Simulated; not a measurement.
# SiCs2F6, a composed functional: a self-consistent calculation at fixed positions

Program: an electronic-structure code (development build), plane waves with its own PAW datasets. The cell matches entry 1010285 of the Crystallography Open Database, at 1.036 times its volume per atom.

## Input

Lengths are in Å, energies in eV and positions fractional. Keys for the starting density, mixing and convergence are left out.

```yaml
crystal:
  lattice:
    - [0.0, 4.498398, 4.498398]
    - [4.498398, 0.0, 4.498398]
    - [4.498398, 4.498398, 0.0]
  atoms:
    - { symbol: Si, position: [0.0, 0.0, 0.0] }
    - { symbol: Cs, position: [0.25, 0.25, 0.25] }
    - { symbol: Cs, position: [0.75, 0.75, 0.75] }
    - { symbol: F, position: [0.79, 0.21, 0.21] }
    - { symbol: F, position: [0.21, 0.79, 0.21] }
    - { symbol: F, position: [0.21, 0.79, 0.79] }
    - { symbol: F, position: [0.79, 0.21, 0.79] }
    - { symbol: F, position: [0.21, 0.21, 0.79] }
    - { symbol: F, position: [0.79, 0.79, 0.21] }
kpoints:
  mp_grid: { grid: [2, 2, 2], shift: [0, 0, 0] }
magnetization:
  spin_polarized: false
scf:
  occupations: { method: cold, width: 0.0133 }
hamiltonian:
  pseudopotentials: { kind: paw }
  xc: { preset: r2scan0, exx: 0.366 }
basis:
  ecutwfc: 500
```

## Result

The hybrid ran on the mesh above. Its free energy and density were then corrected to a 4×4×4 mesh, by adding the change that an r2SCAN run showed between the two meshes.

- Free energy: -16877.2189 eV per cell, -1875.2465 eV per atom (its zero depends on the PAW datasets)
- Valence electrons: 64
- k-points at the start of the run: 3
- Spin: not polarised

Electrons near each atom are the smooth valence density's integral over a sphere (radii in Å: Si 1.40, Cs 1.40, F 0.96). The spheres may overlap, only waves up to 11 Å⁻¹ are summed, and the values aren't ionic charges.

| Atom | Electrons |
|---|---|
| Si 1 | 4.33 |
| Cs 2 | 6.69 |
| Cs 3 | 6.69 |
| F 4 | 6.75 |
| F 5 | 6.75 |
| F 6 | 6.75 |
| F 7 | 6.75 |
| F 8 | 6.75 |
| F 9 | 6.75 |

Long-wave Fourier components of the smooth valence density, as its integral over the cell times exp(-iG·r), in electrons:

| h k l | d, Å | Re | Im |
|---|---|---|---|
| 0 0 1 | 5.194 | 11.9 | 0.00 |
| 0 1 0 | 5.194 | 11.9 | 0.00 |
| 1 0 0 | 5.194 | 11.9 | 0.00 |
| 1 1 1 | 5.194 | 11.9 | 0.00 |
| 0 1 1 | 4.498 | 5.56 | 0.00 |
| 1 0 1 | 4.498 | 5.56 | 0.00 |
| 1 1 0 | 4.498 | 5.56 | 0.00 |
| 1 -1 0 | 3.181 | -1.01 | 0.00 |
| 0 1 -1 | 3.181 | -1.01 | 0.00 |
| 1 0 -1 | 3.181 | -1.01 | 0.00 |
| 1 1 2 | 3.181 | -1.01 | 0.00 |
| 1 2 1 | 3.181 | -1.01 | 0.00 |
| 2 1 1 | 3.181 | -1.01 | 0.00 |
| 0 1 2 | 2.713 | -1.49 | 0.00 |

This state isn't known to be the ground state.
